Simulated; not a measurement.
# H2Cr, PBE: a self-consistent calculation at fixed positions

Program: an electronic-structure code (development build), plane waves with its own PAW datasets. The cell matches entry 4124683 of the Crystallography Open Database, at 1.024 times its volume per atom.

## Input

Lengths are in Å, energies in eV and positions fractional. Keys for the starting density, mixing and convergence are left out.

```yaml
crystal:
  lattice:
    - [0.0, 1.945517, 1.945517]
    - [1.945517, 0.0, 1.945517]
    - [1.945517, 1.945517, 0.0]
  atoms:
    - { symbol: H, position: [0.25, 0.25, 0.25] }
    - { symbol: H, position: [0.75, 0.75, 0.75] }
    - { symbol: Cr, position: [0.0, 0.0, 0.0] }
kpoints:
  mp_grid: { grid: [8, 8, 8], shift: [0.0, 0.0, 0.0] }
magnetization:
  spin_polarized: false
scf:
  occupations: { method: methfessel_paxton, width: 0.0703 }
  lower_state_search: "off"
hamiltonian:
  pseudopotentials: { kind: paw }
  xc: pbe
basis:
  ecutwfc: 420
```

## Result

- Free energy: -3409.0414 eV per cell, -1136.3471 eV per atom (its zero depends on the PAW datasets)
- Energy extrapolated to zero smearing: -3409.0410 eV per cell
- Valence electrons: 16
- k-points at the start of the run: 29
- Spin: not polarised

Electrons near each atom are the smooth valence density's integral over a sphere (radii in Å: H 0.66, Cr 1.40). The spheres may overlap, only waves up to 11 Å⁻¹ are summed, and the values aren't ionic charges.

| Atom | Electrons |
|---|---|
| H 1 | 0.85 |
| H 2 | 0.85 |
| Cr 3 | 14.60 |

Long-wave Fourier components of the smooth valence density, as its integral over the cell times exp(-iG·r), in electrons:

| h k l | d, Å | Re | Im |
|---|---|---|---|
| 0 0 1 | 2.247 | 7.43 | 0.00 |
| 0 1 0 | 2.247 | 7.43 | 0.00 |
| 1 0 0 | 2.247 | 7.43 | 0.00 |
| 1 1 1 | 2.247 | 7.43 | 0.00 |
| 0 1 1 | 1.946 | 5.54 | 0.00 |
| 1 0 1 | 1.946 | 5.54 | 0.00 |
| 1 1 0 | 1.946 | 5.54 | 0.00 |
| 1 2 1 | 1.376 | 4.28 | 0.00 |
| 2 1 1 | 1.376 | 4.28 | 0.00 |
| 0 1 -1 | 1.376 | 4.28 | 0.00 |
| 1 0 -1 | 1.376 | 4.28 | 0.00 |
| 1 1 2 | 1.376 | 4.28 | 0.00 |
| 1 -1 0 | 1.376 | 4.28 | 0.00 |
| 0 1 2 | 1.173 | 2.66 | 0.00 |

This state isn't known to be the ground state.
